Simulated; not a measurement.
# Cu6H6, PBE: a self-consistent calculation at fixed positions

Program: an electronic-structure code (development build), plane waves with its own PAW datasets. The cell is a slab in vacuum. It was generated, and needn't be a real material.

## Input

Lengths are in Å, energies in eV and positions fractional. Keys for the starting density, mixing and convergence are left out.

```yaml
crystal:
  lattice:
    - [2.978081, 0.0, 0.0]
    - [1.498451, -2.567164, 0.0]
    - [0.0, 0.0, 23.201149]
  atoms:
    - { symbol: Cu, position: [0.277905, 0.385691, 0.156146] }
    - { symbol: Cu, position: [0.379402, 0.353988, 0.362629] }
    - { symbol: Cu, position: [0.392115, 0.283136, 0.571788] }
    - { symbol: Cu, position: [0.681955, 0.656896, 0.05926] }
    - { symbol: Cu, position: [0.731957, 0.672051, 0.263522] }
    - { symbol: Cu, position: [0.671913, 0.692844, 0.471248] }
    - { symbol: H, position: [0.333701, 0.319271, 0.03585] }
    - { symbol: H, position: [0.348661, 0.322382, 0.25235] }
    - { symbol: H, position: [0.328448, 0.312105, 0.440371] }
    - { symbol: H, position: [0.631734, 0.718473, 0.148993] }
    - { symbol: H, position: [0.734119, 0.622157, 0.331622] }
    - { symbol: H, position: [0.736096, 0.665515, 0.549953] }
kpoints:
  mp_grid: { grid: [7, 7, 1], shift: [0.0, 0.5, 0.0] }
magnetization:
  spin_polarized: false
scf:
  occupations: { method: fermi_dirac }
  lower_state_search: "off"
hamiltonian:
  pseudopotentials: { kind: paw }
  xc: pbe
basis:
  ecutwfc: 420
```

## Result

- Free energy: -39843.0856 eV per cell, -3320.2571 eV per atom (its zero depends on the PAW datasets)
- Energy extrapolated to zero smearing: -39843.0646 eV per cell
- Valence electrons: 120
- k-points at the start of the run: 25
- Spin: not polarised

Electrons near each atom are the smooth valence density's integral over a sphere (radii in Å: Cu 1.40, H 0.66). The spheres may overlap, only waves up to 11 Å⁻¹ are summed, and the values aren't ionic charges.

| Atom | Electrons |
|---|---|
| Cu 1 | 18.49 |
| Cu 2 | 18.40 |
| Cu 3 | 18.33 |
| Cu 4 | 18.37 |
| Cu 5 | 18.70 |
| Cu 6 | 18.40 |
| H 7 | 0.66 |
| H 8 | 0.70 |
| H 9 | 0.66 |
| H 10 | 0.70 |
| H 11 | 0.71 |
| H 12 | 0.70 |

Long-wave Fourier components of the smooth valence density, as the integral over the cell of the density times exp(-iG·r), in electrons:

| h k l | d, Å | Re | Im |
|---|---|---|---|
| 0 0 1 | 23.201 | -22.2 | -53.9 |
| 0 0 2 | 11.601 | 14.9 | -16.7 |
| 0 0 3 | 7.734 | -9.39 | -3.50 |
| 0 0 4 | 5.800 | -1.41 | -22.7 |
| 0 0 5 | 4.640 | -1.78 | 0.42 |
| 0 0 6 | 3.867 | -8.83 | -5.83 |
| 0 0 7 | 3.314 | 5.47 | -15.2 |
| 0 0 8 | 2.900 | -3.15 | 2.26 |
| 1 1 0 | 2.580 | -43.8 | 7.95 |
| 0 0 9 | 2.578 | -24.8 | -53.3 |
| 1 0 0 | 2.572 | -37.4 | 6.62 |
| 0 1 0 | 2.567 | -41.0 | 2.86 |
| 1 1 1 | 2.564 | 7.10 | 7.55 |
| 1 1 -1 | 2.564 | 4.93 | -33.1 |

This state isn't known to be the ground state.
